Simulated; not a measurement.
# Re2O6Rb2, r2SCAN: a self-consistent calculation at fixed positions

Program: an electronic-structure code (development build), plane waves with its own PAW datasets. The cell is a known structure type with other elements put in, at an estimated volume. It was generated, and needn't be a real material.

## Input

Lengths are in Å, energies in eV and positions fractional. Keys for the starting density, mixing and convergence are left out.

```yaml
crystal:
  lattice:
    - [4.00357015, 0.0, 0.0]
    - [0.0, 4.00357015, 0.0]
    - [0.0, 0.0, 8.00714029]
  atoms:
    - { symbol: Re, position: [0.0, 0.0, 0.0], spin: 0.0 }
    - { symbol: Re, position: [0.0, 0.0, 0.5], spin: -2.0 }
    - { symbol: O, position: [0.5, 0.0, 0.0] }
    - { symbol: O, position: [0.5, 0.0, 0.5] }
    - { symbol: O, position: [0.0, 0.5, 0.0] }
    - { symbol: O, position: [0.0, 0.5, 0.5] }
    - { symbol: O, position: [0.0, 0.0, 0.25] }
    - { symbol: O, position: [0.0, 0.0, 0.75] }
    - { symbol: Rb, position: [0.5, 0.5, 0.25] }
    - { symbol: Rb, position: [0.5, 0.5, 0.75] }
kpoints:
  mp_grid: { grid: [5, 5, 3], shift: [0.5, 0.5, 0.0] }
magnetization:
  spin_polarized: true
scf:
  occupations: { method: fermi_dirac, width: 0.0326 }
  lower_state_search: "off"
hamiltonian:
  pseudopotentials: { kind: paw }
  xc: r2scan
basis:
  ecutwfc: 500
```

## Result

- Free energy: -31730.9982 eV per cell, -3173.0998 eV per atom (its zero depends on the PAW datasets)
- Valence electrons: 84
- Spin: collinear
- Total spin moment of the cell: about -1.8 μB

Electrons near each atom are the smooth valence density's integral over a sphere (radii in Å: Re 1.40, O 0.95, Rb 1.40). The spheres may overlap, only waves up to 11 Å⁻¹ are summed, and the values aren't ionic charges. The spin moments are the program's own, from other spheres that don't overlap.

| Atom | Electrons | Spin moment, μB |
|---|---|---|
| Re 1 | 13.98 | -0.41 |
| Re 2 | 13.98 | -0.41 |
| O 3 | 5.74 | -0.08 |
| O 4 | 5.74 | -0.08 |
| O 5 | 5.74 | -0.08 |
| O 6 | 5.74 | -0.08 |
| O 7 | 5.74 | -0.04 |
| O 8 | 5.74 | -0.04 |
| Rb 9 | 7.60 | 0.00 |
| Rb 10 | 7.60 | 0.00 |

Long-wave Fourier components of the smooth valence density, as its integral over the cell times exp(-iG·r), in electrons:

| h k l | d, Å | Re | Im |
|---|---|---|---|
| 0 1 0 | 4.004 | 19.3 | 0.00 |
| 1 0 0 | 4.004 | 19.3 | 0.00 |
| 0 0 2 | 4.004 | 19.3 | 0.00 |
| 1 1 0 | 2.831 | 14.1 | 0.00 |
| 1 -1 0 | 2.831 | 14.1 | 0.00 |
| 0 1 2 | 2.831 | 14.1 | 0.00 |
| 0 1 -2 | 2.831 | 14.1 | 0.00 |
| 1 0 2 | 2.831 | 14.1 | 0.00 |
| 1 0 -2 | 2.831 | 14.1 | 0.00 |
| 1 1 2 | 2.312 | -15.4 | 0.00 |
| 1 1 -2 | 2.312 | -15.4 | 0.00 |
| 1 -1 2 | 2.312 | -15.4 | 0.00 |
| 1 -1 -2 | 2.312 | -15.4 | 0.00 |
| 0 2 0 | 2.002 | 30.9 | 0.00 |

This state isn't known to be the ground state.
